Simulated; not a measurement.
# Ru2Sn2Pd2Co2Cu4, a composed functional: a self-consistent calculation at fixed positions

Program: an electronic-structure code (development build), plane waves with its own PAW datasets. The cell is a stack of two films. It was generated, and needn't be a real material.

## Input

Lengths are in Å, energies in eV and positions fractional. Keys for the starting density, mixing and convergence are left out.

```yaml
crystal:
  lattice:
    - [3.681793, -0.049817, 0.003418]
    - [0.049817, -3.463254, -0.076452]
    - [0.014471, 0.323682, 14.567516]
  atoms:
    - { symbol: Ru, position: [0.197484, 0.016208, 0.049909] }
    - { symbol: Ru, position: [0.19544, 0.019542, 0.263367] }
    - { symbol: Sn, position: [0.691697, 0.518825, 0.159115] }
    - { symbol: Sn, position: [0.697852, 0.509703, 0.367458] }
    - { symbol: Pd, position: [0.89795, 0.60131, 0.501394] }
    - { symbol: Pd, position: [0.885884, 0.623953, 0.771644] }
    - { symbol: Co, position: [0.389424, 0.136691, 0.502435] }
    - { symbol: Co, position: [0.397476, 0.121615, 0.763312] }
    - { symbol: Cu, position: [0.919062, 0.112666, 0.638393] }
    - { symbol: Cu, position: [0.882914, 0.122634, 0.894474] }
    - { symbol: Cu, position: [0.399822, 0.609303, 0.634491] }
    - { symbol: Cu, position: [0.401432, 0.642625, 0.896145] }
kpoints:
  mp_grid: { grid: [5, 5, 2], shift: [0.0, 0.0, 0.5] }
magnetization:
  spin_polarized: false
scf:
  occupations: { method: fermi_dirac, width: 0.1305 }
  lower_state_search: "off"
hamiltonian:
  pseudopotentials: { kind: paw }
  xc: { exchange: { pbe: 0.65, slater: 0.35 }, correlation: pbesol }
basis:
  ecutwfc: 420
```

## Result

- Free energy: -73989.9607 eV per cell, -6165.8301 eV per atom (its zero depends on the PAW datasets)
- Energy extrapolated to zero smearing: -73989.4790 eV per cell
- Valence electrons: 206
- k-points at the start of the run: 25
- Spin: not polarised

Electrons near each atom are the smooth valence density's integral over a sphere (radii in Å: Ru 1.40, Sn 1.40, Pd 1.40, Co 1.39, Cu 1.40). The spheres may overlap, only waves up to 11 Å⁻¹ are summed, and the values aren't ionic charges.

| Atom | Electrons |
|---|---|
| Ru 1 | 14.76 |
| Ru 2 | 14.91 |
| Sn 3 | 12.19 |
| Sn 4 | 12.75 |
| Pd 5 | 17.96 |
| Pd 6 | 17.69 |
| Co 7 | 16.72 |
| Co 8 | 16.88 |
| Cu 9 | 18.83 |
| Cu 10 | 18.75 |
| Cu 11 | 18.83 |
| Cu 12 | 18.68 |

Long-wave Fourier components of the smooth valence density, as its integral over the cell times exp(-iG·r), in electrons:

| h k l | d, Å | Re | Im |
|---|---|---|---|
| 0 0 1 | 14.557 | -13.7 | 44.0 |
| 0 0 2 | 7.278 | -4.15 | 0.52 |
| 0 0 3 | 4.852 | -15.6 | 16.2 |
| 1 0 0 | 3.681 | 0.02 | -4.04 |
| 0 0 4 | 3.639 | -7.55 | 2.62 |
| 1 0 1 | 3.571 | 2.27 | -7.29 |
| 1 0 -1 | 3.566 | 2.34 | -6.10 |
| 0 1 0 | 3.460 | 3.66 | -2.60 |
| 0 1 -1 | 3.400 | 13.2 | 1.46 |
| 0 1 1 | 3.333 | 12.5 | 5.35 |
| 1 0 2 | 3.288 | -8.19 | -5.75 |
| 1 0 -2 | 3.281 | 9.72 | -1.16 |
| 0 1 -2 | 3.180 | 2.22 | 3.21 |
| 0 1 2 | 3.072 | -2.43 | -5.03 |

This state isn't known to be the ground state.
